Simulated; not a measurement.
# I8Zr4, r2SCAN: a self-consistent calculation at fixed positions

Program: an electronic-structure code (development build), plane waves with its own PAW datasets. The cell matches entry 1537359 of the Crystallography Open Database, at 1.003 times its volume per atom.

## Input

Lengths are in Å, energies in eV and positions fractional. Keys for the starting density, mixing and convergence are left out.

```yaml
crystal:
  lattice:
    - [6.82731256, 0.0, 0.0]
    - [0.0, 3.74446214, 0.0]
    - [-1.47452335, 0.0, 14.8779362]
  atoms:
    - { symbol: I, position: [0.0545, 0.25, 0.8901] }
    - { symbol: I, position: [0.9455, 0.75, 0.1099] }
    - { symbol: I, position: [0.4498, 0.25, 0.1473] }
    - { symbol: I, position: [0.5502, 0.75, 0.8527] }
    - { symbol: Zr, position: [0.688, 0.25, 0.9969] }
    - { symbol: Zr, position: [0.312, 0.75, 0.0031] }
    - { symbol: Zr, position: [0.1892, 0.25, 0.5036] }
    - { symbol: Zr, position: [0.8108, 0.75, 0.4964] }
    - { symbol: I, position: [0.6031, 0.25, 0.6095] }
    - { symbol: I, position: [0.3969, 0.75, 0.3905] }
    - { symbol: I, position: [0.8881, 0.25, 0.3528] }
    - { symbol: I, position: [0.1119, 0.75, 0.6472] }
kpoints:
  mp_grid: { grid: [3, 5, 2], shift: [0.0, 0.0, 0.5] }
magnetization:
  spin_polarized: false
scf:
  occupations: { method: fermi_dirac, width: 0.0218 }
  lower_state_search: "off"
hamiltonian:
  pseudopotentials: { kind: paw }
  xc: r2scan
total_charge: 2
basis:
  ecutwfc: 500
```

## Result

- Free energy: -77035.7618 eV per cell, -6419.6468 eV per atom (its zero depends on the PAW datasets)
- Energy extrapolated to zero smearing: -77035.7516 eV per cell
- Valence electrons: 182
- k-points at the start of the run: 9
- Spin: not polarised

Electrons near each atom are the smooth valence density's integral over a sphere (radii in Å: I 1.40, Zr 1.40). The spheres may overlap, only waves up to 11 Å⁻¹ are summed, and the values aren't ionic charges.

| Atom | Electrons |
|---|---|
| I 1 | 15.11 |
| I 2 | 15.11 |
| I 3 | 15.11 |
| I 4 | 15.11 |
| Zr 5 | 9.87 |
| Zr 6 | 9.87 |
| Zr 7 | 9.87 |
| Zr 8 | 9.87 |
| I 9 | 15.11 |
| I 10 | 15.11 |
| I 11 | 15.11 |
| I 12 | 15.11 |

Long-wave Fourier components of the smooth valence density, as its integral over the cell times exp(-iG·r), in electrons:

| h k l | d, Å | Re | Im |
|---|---|---|---|
| 0 0 1 | 14.878 | -0.07 | 0.00 |
| 0 0 2 | 7.439 | 36.3 | 0.00 |
| 1 0 0 | 6.794 | -1.42 | 0.00 |
| 1 0 -1 | 6.424 | -8.70 | 0.00 |
| 1 0 1 | 5.962 | -2.58 | 0.00 |
| 1 0 -2 | 5.283 | 3.23 | 0.00 |
| 0 0 3 | 4.959 | -0.19 | 0.00 |
| 1 0 2 | 4.787 | 0.75 | 0.00 |
| 1 0 -3 | 4.208 | 10.1 | 0.00 |
| 1 0 3 | 3.830 | 4.61 | 0.00 |
| 0 0 4 | 3.720 | -55.2 | 0.00 |
| 0 1 1 | 3.631 | -6.90 | 0.00 |
| 0 1 -1 | 3.631 | 6.90 | 0.00 |
| 1 0 -4 | 3.407 | -16.8 | 0.00 |

This state isn't known to be the ground state.
